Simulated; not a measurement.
# B2I2O2, a composed functional: a self-consistent calculation at fixed positions

Program: an electronic-structure code (development build), plane waves with its own PAW datasets. The cell is a known structure type with other elements put in, at an estimated volume, with no exact symmetry. It was generated, and needn't be a real material.

## Input

Lengths are in Å, energies in eV and positions fractional. Keys for the starting density, mixing and convergence are left out.

```yaml
crystal:
  lattice:
    - [3.39192402, -0.00039554, -0.00053102]
    - [-0.00039554, 3.38109603, -0.00425308]
    - [-0.00126376, -0.01012789, 8.07063537]
  atoms:
    - { symbol: B, position: [0.744598, 0.725994, 0.38286] }
    - { symbol: B, position: [0.279699, 0.253559, 0.618547] }
    - { symbol: I, position: [0.246204, 0.264528, 0.17277] }
    - { symbol: I, position: [0.779099, 0.741082, 0.830406] }
    - { symbol: O, position: [0.736401, 0.250677, 0.514874] }
    - { symbol: O, position: [0.227794, 0.775092, 0.487708] }
kpoints:
  mp_grid: { grid: [5, 5, 3], shift: [0.0, 0.0, 0.5] }
magnetization:
  spin_polarized: false
scf:
  occupations: { method: gaussian, width: 0.0407 }
  lower_state_search: "off"
hamiltonian:
  pseudopotentials: { kind: paw }
  xc: { exchange: rpw86, correlation: lyp }
basis:
  ecutwfc: 420
```

## Result

- Free energy: -16578.2489 eV per cell, -2763.0415 eV per atom (its zero depends on the PAW datasets)
- Energy extrapolated to zero smearing: -16578.2463 eV per cell
- Valence electrons: 52
- k-points at the start of the run: 38
- Spin: not polarised

Electrons near each atom are the smooth valence density's integral over a sphere (radii in Å: B 1.15, I 1.40, O 0.95). The spheres may overlap, only waves up to 11 Å⁻¹ are summed, and the values aren't ionic charges.

| Atom | Electrons |
|---|---|
| B 1 | 2.24 |
| B 2 | 2.28 |
| I 3 | 15.04 |
| I 4 | 15.04 |
| O 5 | 5.60 |
| O 6 | 5.58 |

Long-wave Fourier components of the smooth valence density, as its integral over the cell times exp(-iG·r), in electrons:

| h k l | d, Å | Re | Im |
|---|---|---|---|
| 0 0 1 | 8.071 | -0.49 | -0.04 |
| 0 0 2 | 4.035 | -3.35 | 0.11 |
| 1 0 0 | 3.392 | 2.23 | -0.13 |
| 0 1 0 | 3.381 | -1.17 | -0.05 |
| 1 0 -1 | 3.127 | 18.3 | -1.19 |
| 1 0 1 | 3.127 | -16.3 | 1.30 |
| 0 1 -1 | 3.121 | 14.6 | -0.13 |
| 0 1 1 | 3.116 | -17.1 | 0.64 |
| 0 0 3 | 2.690 | -24.8 | 0.72 |
| 1 0 -2 | 2.597 | 14.2 | -1.05 |
| 1 0 2 | 2.596 | -15.7 | 1.83 |
| 0 1 -2 | 2.595 | 19.0 | 0.01 |
| 0 1 2 | 2.588 | -16.4 | 0.51 |
| 1 -1 0 | 2.395 | 10.1 | -2.62 |

This state isn't known to be the ground state.
